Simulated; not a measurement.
# Ag2Be4, r2SCAN: a self-consistent calculation at fixed positions

Program: an electronic-structure code (development build), plane waves with its own PAW datasets. The cell is strained, with displaced atoms. It was generated, and needn't be a real material.

## Input

Lengths are in Å, energies in eV and positions fractional. Keys for the starting density, mixing and convergence are left out.

```yaml
crystal:
  lattice:
    - [-0.116405, 3.093907, 2.975574]
    - [2.986752, -0.190887, 3.050056]
    - [2.902619, 3.084257, -0.106755]
  atoms:
    - { symbol: Ag, position: [0.004294, 0.011949, 0.99048] }
    - { symbol: Ag, position: [0.261443, 0.261171, 0.243529] }
    - { symbol: Be, position: [0.609495, 0.597619, 0.638682] }
    - { symbol: Be, position: [0.141872, 0.602795, 0.643316] }
    - { symbol: Be, position: [0.621023, 0.599881, 0.144689] }
    - { symbol: Be, position: [0.614582, 0.112208, 0.630041] }
kpoints:
  mp_grid: { grid: [5, 5, 5], shift: [0.5, 0.5, 0.5] }
magnetization:
  spin_polarized: false
scf:
  occupations: { method: methfessel_paxton, width: 0.112 }
  lower_state_search: "off"
hamiltonian:
  pseudopotentials: { kind: paw }
  xc: r2scan
basis:
  ecutwfc: 500
```

## Result

- Free energy: -15580.1843 eV per cell, -2596.6974 eV per atom (its zero depends on the PAW datasets)
- Energy extrapolated to zero smearing: -15580.1840 eV per cell
- Valence electrons: 46
- k-points at the start of the run: 63
- Spin: not polarised

Electrons near each atom are the smooth valence density's integral over a sphere (radii in Å: Ag 1.40, Be 1.31). The spheres may overlap, only waves up to 11 Å⁻¹ are summed, and the values aren't ionic charges.

| Atom | Electrons |
|---|---|
| Ag 1 | 18.55 |
| Ag 2 | 18.58 |
| Be 3 | 2.46 |
| Be 4 | 2.44 |
| Be 5 | 2.42 |
| Be 6 | 2.39 |

Long-wave Fourier components of the smooth valence density, as its integral over the cell times exp(-iG·r), in electrons:

| h k l | d, Å | Re | Im |
|---|---|---|---|
| 0 1 0 | 3.687 | 11.7 | -14.3 |
| 1 0 0 | 3.578 | 11.6 | -13.4 |
| 0 0 1 | 3.559 | 13.4 | -11.9 |
| 1 1 1 | 3.401 | 13.8 | 11.9 |
| 1 0 1 | 3.175 | 0.30 | 0.82 |
| 1 1 0 | 3.062 | 0.28 | 0.53 |
| 0 1 1 | 2.998 | 0.05 | 0.17 |
| 0 1 -1 | 2.272 | 19.4 | -2.37 |
| 1 -1 0 | 2.255 | 19.4 | 0.46 |
| 1 0 -1 | 2.157 | 18.3 | -1.79 |
| 2 1 1 | 2.142 | 18.1 | -2.18 |
| 1 2 1 | 2.128 | 17.9 | -2.62 |
| 1 1 2 | 2.112 | 17.9 | -0.42 |
| 1 -1 1 | 1.965 | 8.35 | -7.24 |

This state isn't known to be the ground state.
